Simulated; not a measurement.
# Hg4, a composed functional: a self-consistent calculation at fixed positions

Program: an electronic-structure code (development build), plane waves with its own PAW datasets. The cell is strained, with displaced atoms. It was generated, and needn't be a real material.

## Input

Lengths are in Å, energies in eV and positions fractional. Keys for the starting density, mixing and convergence are left out.

```yaml
crystal:
  lattice:
    - [1.017045, -3.586127, -2.772075]
    - [3.044315, 2.152272, -2.776782]
    - [4.065251, 0.711002, 2.777839]
  atoms:
    - { symbol: Hg, position: [0.010737, 0.999859, 0.001995] }
    - { symbol: Hg, position: [0.512878, 0.507591, 0.007187] }
    - { symbol: Hg, position: [0.746139, 0.756329, 0.493948] }
    - { symbol: Hg, position: [0.250282, 0.253311, 0.505276] }
kpoints:
  mp_grid: { grid: [4, 4, 4], shift: [0.0, 0.0, 0.0] }
magnetization:
  spin_polarized: false
scf:
  occupations: { method: tetrahedron }
  lower_state_search: "off"
hamiltonian:
  pseudopotentials: { kind: paw }
  xc: { exchange: rpw86, correlation: pbe }
basis:
  ecutwfc: 420
```

## Result

- Free energy: -55578.1607 eV per cell, -13894.5402 eV per atom (its zero depends on the PAW datasets)
- Valence electrons: 80
- k-points at the start of the run: 36
- Spin: not polarised

Electrons near each atom are the smooth valence density's integral over a sphere (radii in Å: Hg 1.40). The spheres may overlap, only waves up to 11 Å⁻¹ are summed, and the values aren't ionic charges.

| Atom | Electrons |
|---|---|
| Hg 1 | 18.57 |
| Hg 2 | 18.57 |
| Hg 3 | 18.57 |
| Hg 4 | 18.57 |

Long-wave Fourier components of the smooth valence density, as its integral over the cell times exp(-iG·r), in electrons:

| h k l | d, Å | Re | Im |
|---|---|---|---|
| 0 0 1 | 4.545 | 0.00 | -1.00 |
| 1 0 0 | 4.360 | -0.39 | 0.21 |
| 0 1 0 | 4.359 | 0.32 | 0.75 |
| 0 1 1 | 3.814 | 0.83 | 1.17 |
| 1 0 -1 | 3.808 | -0.68 | -0.29 |
| 1 1 0 | 3.512 | -0.14 | -2.20 |
| 1 -1 -1 | 2.969 | 0.00 | -1.51 |
| 1 1 1 | 2.782 | 46.5 | -3.33 |
| 1 -1 0 | 2.780 | 46.7 | -0.22 |
| 1 1 -1 | 2.776 | 46.6 | -2.10 |
| 1 0 1 | 2.741 | 1.18 | 0.55 |
| 0 1 -1 | 2.739 | -1.04 | 0.22 |
| 0 1 2 | 2.346 | -1.11 | 1.13 |
| 1 0 -2 | 2.343 | 1.12 | -0.50 |

This state isn't known to be the ground state.
